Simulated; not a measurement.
# HoSi3, a composed functional: a self-consistent calculation at fixed positions

Program: an electronic-structure code (development build), plane waves with its own PAW datasets. The cell is a known structure type with other elements put in, at an estimated volume. It was generated, and needn't be a real material.

## Input

Lengths are in Å, energies in eV and positions fractional. Keys for the starting density, mixing and convergence are left out.

```yaml
crystal:
  lattice:
    - [4.112363, 0.0, 0.0]
    - [0.0, 4.112363, 0.0]
    - [0.0, 0.0, 4.112363]
  atoms:
    - { symbol: Ho, position: [0.0, 0.0, 0.0] }
    - { symbol: Si, position: [0.0, 0.5, 0.5] }
    - { symbol: Si, position: [0.5, 0.0, 0.5] }
    - { symbol: Si, position: [0.5, 0.5, 0.0] }
kpoints:
  mp_grid: { grid: [3, 3, 3], shift: [0, 0, 0] }
magnetization:
  spin_polarized: false
scf:
  occupations: { method: fermi_dirac }
hamiltonian:
  pseudopotentials: { kind: paw }
  xc: { exchange: pbe, correlation: pbe, exx: { coeff: 0.171 } }
basis:
  ecutwfc: 420
```

## Result

The hybrid ran on the mesh above. Its free energy and density were then corrected to a 5×5×5 mesh, by adding the change that a PBE run showed between the two meshes.

- Free energy: -13223.2132 eV per cell, -3305.8033 eV per atom (its zero depends on the PAW datasets)
- Valence electrons: 33
- Spin: not polarised

Electrons near each atom are the smooth valence density's integral over a sphere (radii in Å: Ho 1.40, Si 1.40). The spheres may overlap, only waves up to 11 Å⁻¹ are summed, and the values aren't ionic charges.

| Atom | Electrons |
|---|---|
| Ho 1 | 19.12 |
| Si 2 | 3.21 |
| Si 3 | 3.22 |
| Si 4 | 3.21 |

Long-wave Fourier components of the smooth valence density, as its integral over the cell times exp(-iG·r), in electrons:

| h k l | d, Å | Re | Im |
|---|---|---|---|
| 0 0 1 | 4.112 | 14.2 | 0.00 |
| 0 1 0 | 4.112 | 14.2 | 0.00 |
| 1 0 0 | 4.112 | 14.2 | 0.00 |
| 0 1 1 | 2.908 | 12.2 | 0.00 |
| 0 1 -1 | 2.908 | 12.2 | 0.00 |
| 1 0 1 | 2.908 | 12.2 | 0.00 |
| 1 0 -1 | 2.908 | 12.2 | 0.00 |
| 1 1 0 | 2.908 | 12.2 | 0.00 |
| 1 -1 0 | 2.908 | 12.2 | 0.00 |
| 1 1 1 | 2.374 | 12.2 | 0.00 |
| 1 1 -1 | 2.374 | 12.2 | 0.00 |
| 1 -1 1 | 2.374 | 12.2 | 0.00 |
| 1 -1 -1 | 2.374 | 12.2 | 0.00 |
| 0 0 2 | 2.056 | 9.73 | 0.00 |

A later search on this cell and these settings reached a state 122 meV per atom lower, so the state above isn't the ground state.
